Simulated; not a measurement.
# Sn2H8, PBE: a self-consistent calculation at fixed positions

Program: an electronic-structure code (development build), plane waves with its own PAW datasets. The cell is disordered. It was generated, and needn't be a real material.

## Input

Lengths are in Å, energies in eV and positions fractional. Keys for the starting density, mixing and convergence are left out.

```yaml
crystal:
  lattice:
    - [5.78564, 1.290608, -1.324002]
    - [0.862283, 5.213059, -1.065906]
    - [-0.850141, -0.010494, 5.82205]
  atoms:
    - { symbol: Sn, position: [0.724264, 0.455073, 0.155845] }
    - { symbol: Sn, position: [0.211343, 0.061891, 0.809867] }
    - { symbol: H, position: [0.904177, 0.63076, 0.692349] }
    - { symbol: H, position: [0.193905, 0.602822, 0.96608] }
    - { symbol: H, position: [0.232133, 0.481641, 0.392398] }
    - { symbol: H, position: [0.56045, 0.084431, 0.277299] }
    - { symbol: H, position: [0.494384, 0.206148, 0.594624] }
    - { symbol: H, position: [0.526029, 0.550451, 0.631437] }
    - { symbol: H, position: [0.900479, 0.879142, 0.394766] }
    - { symbol: H, position: [0.017817, 0.891866, 0.144629] }
kpoints:
  mp_grid: { grid: [4, 4, 4], shift: [0.5, 0.5, 0.5] }
magnetization:
  spin_polarized: false
scf:
  occupations: { method: fermi_dirac }
  lower_state_search: "off"
hamiltonian:
  pseudopotentials: { kind: paw }
  xc: pbe
basis:
  ecutwfc: 420
```

## Result

- Free energy: -12161.6808 eV per cell, -1216.1681 eV per atom (its zero depends on the PAW datasets)
- Energy extrapolated to zero smearing: -12161.6178 eV per cell
- Valence electrons: 36
- k-points at the start of the run: 32
- Spin: not polarised

Electrons near each atom are the smooth valence density's integral over a sphere (radii in Å: Sn 1.40, H 0.66). The spheres may overlap, only waves up to 11 Å⁻¹ are summed, and the values aren't ionic charges.

| Atom | Electrons |
|---|---|
| Sn 1 | 11.81 |
| Sn 2 | 11.81 |
| H 3 | 0.45 |
| H 4 | 0.47 |
| H 5 | 0.43 |
| H 6 | 0.47 |
| H 7 | 0.45 |
| H 8 | 0.45 |
| H 9 | 0.45 |
| H 10 | 0.46 |

Long-wave Fourier components of the smooth valence density, as its integral over the cell times exp(-iG·r), in electrons:

| h k l | d, Å | Re | Im |
|---|---|---|---|
| 0 0 1 | 5.480 | 8.74 | 0.65 |
| 1 0 0 | 5.313 | 1.03 | -0.19 |
| 0 1 0 | 4.917 | -1.04 | -5.96 |
| 1 0 -1 | 4.549 | -16.4 | -1.85 |
| 1 1 0 | 4.487 | 3.00 | -15.7 |
| 1 1 -1 | 4.234 | -0.49 | -4.21 |
| 0 1 -1 | 3.839 | -2.55 | -16.0 |
| 0 1 1 | 3.503 | -0.50 | 11.0 |
| 1 0 1 | 3.350 | 15.9 | 3.51 |
| 1 -1 0 | 3.103 | 4.15 | -15.7 |
| 1 1 1 | 3.013 | 4.65 | -11.8 |
| 2 1 -1 | 2.955 | -3.04 | 16.5 |
| 1 -1 -1 | 2.844 | 0.36 | -11.3 |
| 1 0 -2 | 2.797 | -13.3 | -1.45 |

This state isn't known to be the ground state.
